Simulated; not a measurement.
# AsSi, r2SCAN: a self-consistent calculation at fixed positions

Program: an electronic-structure code (development build), plane waves with its own PAW datasets. The cell is a known structure type with other elements put in, then strained and with its atoms displaced. It was generated, and needn't be a real material.

## Input

Lengths are in Å, energies in eV and positions fractional. Keys for the starting density, mixing and convergence are left out.

```yaml
crystal:
  lattice:
    - [0.01252, 3.691037, -0.086283]
    - [3.58088, 0.01252, -0.012458]
    - [1.806479, 1.919504, -2.884481]
  atoms:
    - { symbol: As, position: [0.452973, 0.445232, 0.136101] }
    - { symbol: Si, position: [0.988386, 0.958844, 0.063461] }
kpoints:
  mp_grid: { grid: [6, 6, 6], shift: [0.0, 0.0, 0.0] }
magnetization:
  spin_polarized: false
scf:
  occupations: { method: fermi_dirac }
  lower_state_search: "off"
hamiltonian:
  pseudopotentials: { kind: paw }
  xc: r2scan
basis:
  ecutwfc: 500
```

## Result

- Free energy: -5503.1551 eV per cell, -2751.5776 eV per atom (its zero depends on the PAW datasets)
- Energy extrapolated to zero smearing: -5503.1429 eV per cell
- Valence electrons: 19
- k-points at the start of the run: 112
- Spin: not polarised

Electrons near each atom are the smooth valence density's integral over a sphere (radii in Å: As 1.40, Si 1.40). The spheres may overlap, only waves up to 11 Å⁻¹ are summed, and the values aren't ionic charges.

| Atom | Electrons |
|---|---|
| As 1 | 14.17 |
| Si 2 | 3.18 |

Long-wave Fourier components of the smooth valence density, as its integral over the cell times exp(-iG·r), in electrons:

| h k l | d, Å | Re | Im |
|---|---|---|---|
| 1 0 1 | 3.160 | -7.71 | 5.17 |
| 0 1 1 | 3.036 | -7.80 | 4.83 |
| 1 0 0 | 3.026 | -8.64 | -2.88 |
| 0 1 0 | 3.018 | -8.51 | -3.15 |
| 0 0 1 | 2.833 | 7.12 | -7.62 |
| 1 1 1 | 2.578 | 9.35 | -1.96 |
| 1 -1 0 | 2.561 | 9.47 | -0.54 |
| 1 1 2 | 1.943 | 3.29 | -6.04 |
| 1 -1 1 | 1.927 | 4.20 | -5.35 |
| 1 -1 -1 | 1.874 | 4.53 | 4.77 |
| 1 1 0 | 1.872 | 5.25 | 3.93 |
| 2 0 1 | 1.844 | 6.16 | -1.66 |
| 0 2 1 | 1.790 | 6.04 | -1.05 |
| 1 0 2 | 1.714 | -1.08 | 5.98 |

This state isn't known to be the ground state.
